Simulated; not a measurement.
# SBeO4, a composed functional: a self-consistent calculation at fixed positions

Program: an electronic-structure code (development build), plane waves with its own PAW datasets. The cell is disordered. It was generated, and needn't be a real material.

## Input

Lengths are in Å, energies in eV and positions fractional. Keys for the starting density, mixing and convergence are left out.

```yaml
crystal:
  lattice:
    - [3.859343, 0.478398, 3.550201]
    - [-0.289615, 4.087366, 0.096075]
    - [-1.358945, -0.257058, 3.485583]
  atoms:
    - { symbol: S, position: [0.611572, 0.11677, 0.718915] }
    - { symbol: Be, position: [0.03441, 0.483871, 0.567577] }
    - { symbol: O, position: [0.814946, 0.816979, 0.115499] }
    - { symbol: O, position: [0.50822, 0.485874, 0.275554] }
    - { symbol: O, position: [0.280561, 0.96082, 0.436115] }
    - { symbol: O, position: [0.122781, 0.142877, 0.019494] }
kpoints:
  mp_grid: { grid: [4, 5, 5], shift: [0.0, 0.0, 0.0] }
magnetization:
  spin_polarized: false
scf:
  occupations: { method: fermi_dirac }
  lower_state_search: "off"
hamiltonian:
  pseudopotentials: { kind: paw }
  xc:
    exchange: { pbe: { weight: 1.0, kappa: 1.005, mu: 0.2236 } }
    correlation: pbesol
basis:
  ecutwfc: 420
```

## Result

- Free energy: -3263.4886 eV per cell, -543.9148 eV per atom (its zero depends on the PAW datasets)
- Energy extrapolated to zero smearing: -3263.4145 eV per cell
- Valence electrons: 32
- k-points at the start of the run: 51
- Spin: not polarised

Electrons near each atom are the smooth valence density's integral over a sphere (radii in Å: S 1.32, Be 1.31, O 0.95). The spheres may overlap, only waves up to 11 Å⁻¹ are summed, and the values aren't ionic charges.

| Atom | Electrons |
|---|---|
| S 1 | 4.67 |
| Be 2 | 0.97 |
| O 3 | 5.25 |
| O 4 | 5.24 |
| O 5 | 5.24 |
| O 6 | 5.25 |

Long-wave Fourier components of the smooth valence density, as the integral over the cell of the density times exp(-iG·r), in electrons:

| h k l | d, Å | Re | Im |
|---|---|---|---|
| 1 0 0 | 4.912 | -2.64 | -1.28 |
| 0 1 0 | 4.089 | 7.01 | -1.08 |
| 1 0 1 | 3.503 | 5.35 | 5.17 |
| 0 0 1 | 3.503 | 2.08 | -7.00 |
| 1 1 0 | 3.251 | 0.58 | -2.84 |
| 1 -1 0 | 3.045 | 8.31 | -3.91 |
| 0 1 -1 | 2.719 | -2.75 | -3.30 |
| 1 1 1 | 2.666 | -4.85 | -0.91 |
| 1 -1 1 | 2.655 | 6.37 | -4.37 |
| 0 1 1 | 2.605 | 3.72 | 1.42 |
| 2 0 1 | 2.466 | 3.73 | -2.84 |
| 1 0 -1 | 2.466 | 5.44 | 1.61 |
| 2 0 0 | 2.456 | -1.86 | -1.53 |
| 1 1 -1 | 2.174 | -1.76 | 3.19 |

This state isn't known to be the ground state.
